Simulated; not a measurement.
# Cl8LuLi6, a composed functional: a self-consistent calculation at fixed positions

Program: an electronic-structure code (development build), plane waves with its own PAW datasets. The cell is a known structure type with other elements put in, at an estimated volume. It was generated, and needn't be a real material.

## Input

Lengths are in Å, energies in eV and positions fractional. Keys for the starting density, mixing and convergence are left out.

```yaml
crystal:
  lattice:
    - [0.0, 5.268821, 5.268821]
    - [5.268821, 0.0, 5.268821]
    - [5.268821, 5.268821, 0.0]
  atoms:
    - { symbol: Cl, position: [0.25, 0.25, 0.25] }
    - { symbol: Cl, position: [0.75, 0.75, 0.75] }
    - { symbol: Lu, position: [0.0, 0.0, 0.0] }
    - { symbol: Li, position: [0.5, 0.0, 0.0] }
    - { symbol: Li, position: [0.5, 0.0, 0.5] }
    - { symbol: Li, position: [0.0, 0.5, 0.5] }
    - { symbol: Li, position: [0.0, 0.5, 0.0] }
    - { symbol: Li, position: [0.5, 0.5, 0.0] }
    - { symbol: Li, position: [0.0, 0.0, 0.5] }
    - { symbol: Cl, position: [0.755, 0.245, 0.245] }
    - { symbol: Cl, position: [0.245, 0.755, 0.245] }
    - { symbol: Cl, position: [0.245, 0.755, 0.755] }
    - { symbol: Cl, position: [0.755, 0.245, 0.755] }
    - { symbol: Cl, position: [0.245, 0.245, 0.755] }
    - { symbol: Cl, position: [0.755, 0.755, 0.245] }
kpoints:
  mp_grid: { grid: [3, 3, 3], shift: [0.0, 0.0, 0.0] }
magnetization:
  spin_polarized: false
scf:
  occupations: { method: cold, width: 0.0931 }
  lower_state_search: "off"
hamiltonian:
  pseudopotentials: { kind: paw }
  xc: { exchange: { pbe: 0.5, slater: 0.5 }, correlation: vwn5 }
basis:
  ecutwfc: 420
```

## Result

- Free energy: -24476.7288 eV per cell, -1631.7819 eV per atom (its zero depends on the PAW datasets)
- Energy extrapolated to zero smearing: -24476.7235 eV per cell
- Valence electrons: 99
- k-points at the start of the run: 4
- Spin: not polarised

Electrons near each atom are the smooth valence density's integral over a sphere (radii in Å: Cl 1.28, Lu 1.40, Li 1.40). The spheres may overlap, only waves up to 11 Å⁻¹ are summed, and the values aren't ionic charges.

| Atom | Electrons |
|---|---|
| Cl 1 | 6.24 |
| Cl 2 | 6.24 |
| Lu 3 | 23.13 |
| Li 4 | 2.54 |
| Li 5 | 2.54 |
| Li 6 | 2.54 |
| Li 7 | 2.54 |
| Li 8 | 2.54 |
| Li 9 | 2.54 |
| Cl 10 | 6.27 |
| Cl 11 | 6.27 |
| Cl 12 | 6.27 |
| Cl 13 | 6.27 |
| Cl 14 | 6.27 |
| Cl 15 | 6.27 |

Long-wave Fourier components of the smooth valence density, as its integral over the cell times exp(-iG·r), in electrons:

| h k l | d, Å | Re | Im |
|---|---|---|---|
| 0 0 1 | 6.084 | 23.4 | 0.00 |
| 0 1 0 | 6.084 | 23.4 | 0.00 |
| 1 0 0 | 6.084 | 23.4 | 0.00 |
| 1 1 1 | 6.084 | 23.4 | 0.00 |
| 0 1 1 | 5.269 | 17.0 | 0.00 |
| 1 0 1 | 5.269 | 17.0 | 0.00 |
| 1 1 0 | 5.269 | 17.0 | 0.00 |
| 1 2 1 | 3.726 | 15.3 | 0.00 |
| 2 1 1 | 3.726 | 15.3 | 0.00 |
| 0 1 -1 | 3.726 | 15.3 | 0.00 |
| 1 0 -1 | 3.726 | 15.3 | 0.00 |
| 1 1 2 | 3.726 | 15.3 | 0.00 |
| 1 -1 0 | 3.726 | 15.3 | 0.00 |
| 1 2 2 | 3.177 | 17.5 | 0.00 |

This state isn't known to be the ground state.
